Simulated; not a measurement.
# N2CaC, RPBE: a self-consistent calculation at fixed positions

Program: an electronic-structure code (development build), plane waves with its own PAW datasets. The cell is strained, with displaced atoms. It was generated, and needn't be a real material.

## Input

Lengths are in Å, energies in eV and positions fractional. Keys for the starting density, mixing and convergence are left out.

```yaml
crystal:
  lattice:
    - [1.315638, -3.716551, 0.00033]
    - [-0.060372, 2.081754, -3.223987]
    - [4.048667, 3.614579, 0.040039]
  atoms:
    - { symbol: "N", position: [0.433982, 0.58223, 0.27161] }
    - { symbol: "N", position: [0.583779, 0.425767, 0.73281] }
    - { symbol: Ca, position: [0.987736, 0.98886, 0.006268] }
    - { symbol: C, position: [0.492306, 0.493111, 0.494288] }
kpoints:
  mp_grid: { grid: [6, 6, 4], shift: [0.5, 0.0, 0.5] }
magnetization:
  spin_polarized: false
scf:
  occupations: { method: fermi_dirac }
  lower_state_search: "off"
hamiltonian:
  pseudopotentials: { kind: paw }
  xc: rpbe
basis:
  ecutwfc: 420
```

## Result

- Free energy: -2846.8296 eV per cell, -711.7074 eV per atom (its zero depends on the PAW datasets)
- Energy extrapolated to zero smearing: -2846.8296 eV per cell
- Valence electrons: 24
- k-points at the start of the run: 72
- Spin: not polarised

Electrons near each atom are the smooth valence density's integral over a sphere (radii in Å: N 1.02, Ca 1.40, C 1.06). The spheres may overlap, only waves up to 11 Å⁻¹ are summed, and the values aren't ionic charges.

| Atom | Electrons |
|---|---|
| N 1 | 5.65 |
| N 2 | 5.47 |
| Ca 3 | 8.36 |
| C 4 | 5.95 |

Long-wave Fourier components of the smooth valence density, as the integral over the cell of the density times exp(-iG·r), in electrons:

| h k l | d, Å | Re | Im |
|---|---|---|---|
| 0 0 1 | 4.935 | 3.50 | -0.34 |
| 1 -1 -1 | 3.299 | -3.09 | 0.48 |
| 1 0 0 | 3.268 | -3.12 | 0.72 |
| 0 1 0 | 3.229 | -3.02 | 0.50 |
| 1 0 -1 | 3.107 | 12.0 | 0.51 |
| 1 -1 0 | 3.082 | 12.1 | -0.06 |
| 0 1 1 | 2.967 | 11.7 | 0.19 |
| 0 1 -1 | 2.497 | 4.32 | 0.52 |
| 1 -1 -2 | 2.495 | 4.32 | 0.27 |
| 0 0 2 | 2.467 | 0.66 | -0.08 |
| 1 0 1 | 2.456 | 4.36 | 0.48 |
| 1 0 -2 | 2.260 | 6.72 | 0.64 |
| 1 -1 1 | 2.232 | 6.60 | -0.42 |
| 0 1 2 | 2.165 | 6.31 | -0.44 |

This state isn't known to be the ground state.
